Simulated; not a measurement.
# CaRh2Ge2, a composed functional: a self-consistent calculation at fixed positions

Program: an electronic-structure code (development build), plane waves with its own PAW datasets. The cell is a known structure type with other elements put in, at an estimated volume. It was generated, and needn't be a real material.

## Input

Lengths are in Å, energies in eV and positions fractional. Keys for the starting density, mixing and convergence are left out.

```yaml
crystal:
  lattice:
    - [0.0, 4.111858, 0.0]
    - [4.111858, 0.0, 0.0]
    - [2.055929, 2.055929, -5.130169]
  atoms:
    - { symbol: Ca, position: [0.0, 0.0, 0.0] }
    - { symbol: Rh, position: [0.75, 0.25, 0.5] }
    - { symbol: Rh, position: [0.25, 0.75, 0.5] }
    - { symbol: Ge, position: [0.3755, 0.3755, 0.249] }
    - { symbol: Ge, position: [0.6245, 0.6245, 0.751] }
kpoints:
  mp_grid: { grid: [5, 5, 4], shift: [0.0, 0.0, 0.0] }
magnetization:
  spin_polarized: false
scf:
  occupations: { method: methfessel_paxton, width: 0.0262 }
  lower_state_search: "off"
hamiltonian:
  pseudopotentials: { kind: paw }
  xc: { exchange: r2scan, correlation: pbe }
basis:
  ecutwfc: 500
```

## Result

- Free energy: -23260.0854 eV per cell, -4652.0171 eV per atom (its zero depends on the PAW datasets)
- Energy extrapolated to zero smearing: -23260.0854 eV per cell
- Valence electrons: 72
- k-points at the start of the run: 33
- Spin: not polarised

Electrons near each atom are the smooth valence density's integral over a sphere (radii in Å: Ca 1.40, Rh 1.40, Ge 1.40). The spheres may overlap, only waves up to 11 Å⁻¹ are summed, and the values aren't ionic charges.

| Atom | Electrons |
|---|---|
| Ca 1 | 8.50 |
| Rh 2 | 16.50 |
| Rh 3 | 16.50 |
| Ge 4 | 13.45 |
| Ge 5 | 13.45 |

Long-wave Fourier components of the smooth valence density, as its integral over the cell times exp(-iG·r), in electrons:

| h k l | d, Å | Re | Im |
|---|---|---|---|
| 0 0 1 | 5.130 | -20.9 | 0.00 |
| 0 1 0 | 3.817 | -8.81 | 0.00 |
| 0 1 1 | 3.817 | -8.81 | 0.00 |
| 1 0 0 | 3.817 | -8.81 | 0.00 |
| 1 0 1 | 3.817 | -8.81 | 0.00 |
| 1 1 1 | 2.908 | 3.52 | 0.00 |
| 1 -1 0 | 2.908 | 3.51 | 0.00 |
| 0 1 2 | 2.629 | 17.4 | 0.00 |
| 0 1 -1 | 2.629 | 17.4 | 0.00 |
| 1 0 2 | 2.629 | 17.4 | 0.00 |
| 1 0 -1 | 2.629 | 17.4 | 0.00 |
| 0 0 2 | 2.565 | 5.50 | 0.00 |
| 1 1 0 | 2.530 | 23.1 | 0.00 |
| 1 1 2 | 2.530 | 23.1 | 0.00 |

This state isn't known to be the ground state.
